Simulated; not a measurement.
# Cl8Au8, a composed functional: a self-consistent calculation at fixed positions

Program: an electronic-structure code (development build), plane waves with its own PAW datasets. The cell is a known structure type with other elements put in, at an estimated volume. It was generated, and needn't be a real material.

## Input

Lengths are in Å, energies in eV and positions fractional. Keys for the starting density, mixing and convergence are left out.

```yaml
crystal:
  lattice:
    - [5.780694, 0.0, 8.882872]
    - [0.0, 3.756504, 0.0]
    - [-5.025688, 0.0, 8.882872]
  atoms:
    - { symbol: Cl, position: [0.462, 0.62, 0.391] }
    - { symbol: Cl, position: [0.538, 0.12, 0.109] }
    - { symbol: Cl, position: [0.538, 0.38, 0.609] }
    - { symbol: Cl, position: [0.462, 0.88, 0.891] }
    - { symbol: Cl, position: [0.084, 0.706, 0.072] }
    - { symbol: Cl, position: [0.916, 0.206, 0.428] }
    - { symbol: Cl, position: [0.916, 0.294, 0.928] }
    - { symbol: Cl, position: [0.084, 0.794, 0.572] }
    - { symbol: Au, position: [0.297, 0.436, 0.336] }
    - { symbol: Au, position: [0.703, 0.936, 0.164] }
    - { symbol: Au, position: [0.703, 0.564, 0.664] }
    - { symbol: Au, position: [0.297, 0.064, 0.836] }
    - { symbol: Au, position: [0.179, 0.588, 0.186] }
    - { symbol: Au, position: [0.821, 0.088, 0.314] }
    - { symbol: Au, position: [0.821, 0.412, 0.814] }
    - { symbol: Au, position: [0.179, 0.912, 0.686] }
kpoints:
  mp_grid: { grid: [2, 5, 2], shift: [0.0, 0.5, 0.0] }
magnetization:
  spin_polarized: false
scf:
  occupations: { method: fermi_dirac }
  lower_state_search: "off"
hamiltonian:
  pseudopotentials: { kind: paw }
  xc: { exchange: rpbe, correlation: pbe }
basis:
  ecutwfc: 420
```

## Result

- Free energy: -113959.9322 eV per cell, -7122.4958 eV per atom (its zero depends on the PAW datasets)
- Energy extrapolated to zero smearing: -113959.8236 eV per cell
- Valence electrons: 208
- k-points at the start of the run: 12
- Spin: not polarised

Electrons near each atom are the smooth valence density's integral over a sphere (radii in Å: Cl 1.28, Au 1.40). The spheres may overlap, only waves up to 11 Å⁻¹ are summed, and the values aren't ionic charges.

| Atom | Electrons |
|---|---|
| Cl 1 | 6.33 |
| Cl 2 | 6.33 |
| Cl 3 | 6.33 |
| Cl 4 | 6.33 |
| Cl 5 | 6.84 |
| Cl 6 | 6.84 |
| Cl 7 | 6.84 |
| Cl 8 | 6.84 |
| Au 9 | 17.93 |
| Au 10 | 17.93 |
| Au 11 | 17.93 |
| Au 12 | 17.93 |
| Au 13 | 18.42 |
| Au 14 | 18.42 |
| Au 15 | 18.42 |
| Au 16 | 18.42 |

Long-wave Fourier components of the smooth valence density, as its integral over the cell times exp(-iG·r), in electrons:

| h k l | d, Å | Re | Im |
|---|---|---|---|
| 1 0 0 | 9.405 | 7.21 | 0.00 |
| 1 0 2 | 5.102 | 5.65 | 0.00 |
| 2 0 0 | 4.703 | -60.3 | 0.00 |
| 0 0 2 | 4.529 | -53.6 | 0.00 |
| 2 0 2 | 4.441 | -26.7 | 0.00 |
| 1 0 -2 | 3.498 | -10.3 | 0.00 |
| 1 1 0 | 3.489 | 16.2 | 0.00 |
| 1 -1 0 | 3.489 | -16.2 | 0.00 |
| 0 1 1 | 3.470 | 12.5 | 0.00 |
| 0 1 -1 | 3.470 | 12.5 | 0.00 |
| 1 1 1 | 3.460 | 51.8 | 0.00 |
| 1 -1 1 | 3.460 | 51.8 | 0.00 |
| 3 0 2 | 3.418 | -8.92 | 0.00 |
| 3 0 0 | 3.135 | -21.1 | 0.00 |

This state isn't known to be the ground state.
